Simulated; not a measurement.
# Ag7CdS4, a composed functional: a self-consistent calculation at fixed positions

Program: an electronic-structure code (development build), plane waves with its own PAW datasets. The cell is a crystal's, with a point defect. It was generated, and needn't be a real material.

## Input

Lengths are in Å, energies in eV and positions fractional. Keys for the starting density, mixing and convergence are left out.

```yaml
crystal:
  lattice:
    - [4.027326, -0.024238, -0.005539]
    - [-0.034069, 5.869318, -0.108642]
    - [-0.533224, -0.147062, 8.120629]
  atoms:
    - { symbol: Ag, position: [0.713792, 0.024354, 0.285175] }
    - { symbol: Ag, position: [0.769565, 0.510102, 0.206952] }
    - { symbol: Ag, position: [0.261496, 0.973982, 0.718381] }
    - { symbol: Cd, position: [0.21516, 0.480945, 0.799742] }
    - { symbol: Ag, position: [0.265979, 0.311035, 0.42172] }
    - { symbol: Ag, position: [0.258019, 0.802938, 0.069938] }
    - { symbol: Ag, position: [0.746186, 0.719894, 0.567243] }
    - { symbol: Ag, position: [0.792813, 0.218428, 0.940058] }
    - { symbol: S, position: [0.225431, 0.267956, 0.096825] }
    - { symbol: S, position: [0.27435, 0.784511, 0.381629] }
    - { symbol: S, position: [0.767474, 0.751029, 0.893935] }
    - { symbol: S, position: [0.706312, 0.21964, 0.595814] }
kpoints:
  mp_grid: { grid: [5, 3, 3], shift: [0.0, 0.0, 0.5] }
magnetization:
  spin_polarized: false
scf:
  occupations: { method: fermi_dirac }
  lower_state_search: "off"
hamiltonian:
  pseudopotentials: { kind: paw }
  xc: { exchange: b88, correlation: vwn5 }
basis:
  ecutwfc: 420
```

## Result

- Free energy: -65649.6140 eV per cell, -5470.8012 eV per atom (its zero depends on the PAW datasets)
- Energy extrapolated to zero smearing: -65649.5749 eV per cell
- Valence electrons: 177
- k-points at the start of the run: 23
- Spin: not polarised

Electrons near each atom are the smooth valence density's integral over a sphere (radii in Å: Ag 1.40, Cd 1.40, S 1.32). The spheres may overlap, only waves up to 11 Å⁻¹ are summed, and the values aren't ionic charges.

| Atom | Electrons |
|---|---|
| Ag 1 | 18.19 |
| Ag 2 | 18.15 |
| Ag 3 | 18.13 |
| Cd 4 | 18.84 |
| Ag 5 | 18.25 |
| Ag 6 | 18.29 |
| Ag 7 | 18.20 |
| Ag 8 | 18.47 |
| S 9 | 5.76 |
| S 10 | 5.53 |
| S 11 | 5.54 |
| S 12 | 5.51 |

Long-wave Fourier components of the smooth valence density, as its integral over the cell times exp(-iG·r), in electrons:

| h k l | d, Å | Re | Im |
|---|---|---|---|
| 0 0 1 | 8.116 | 4.05 | -1.76 |
| 0 1 0 | 5.866 | -0.32 | -0.52 |
| 0 1 -1 | 4.840 | 1.04 | -2.42 |
| 0 1 1 | 4.673 | -5.19 | -1.97 |
| 0 0 2 | 4.058 | -10.3 | 2.45 |
| 1 0 0 | 4.018 | 1.56 | -1.42 |
| 1 0 -1 | 3.701 | -14.3 | -7.56 |
| 1 0 1 | 3.508 | 31.3 | 3.57 |
| 0 1 -2 | 3.397 | -31.7 | 3.92 |
| 1 -1 0 | 3.337 | -9.27 | 4.05 |
| 1 1 0 | 3.293 | -6.69 | -1.88 |
| 0 1 2 | 3.281 | 29.7 | -4.55 |
| 1 1 -1 | 3.135 | 32.8 | -7.40 |
| 1 -1 -1 | 3.125 | -33.0 | 0.14 |

This state isn't known to be the ground state.
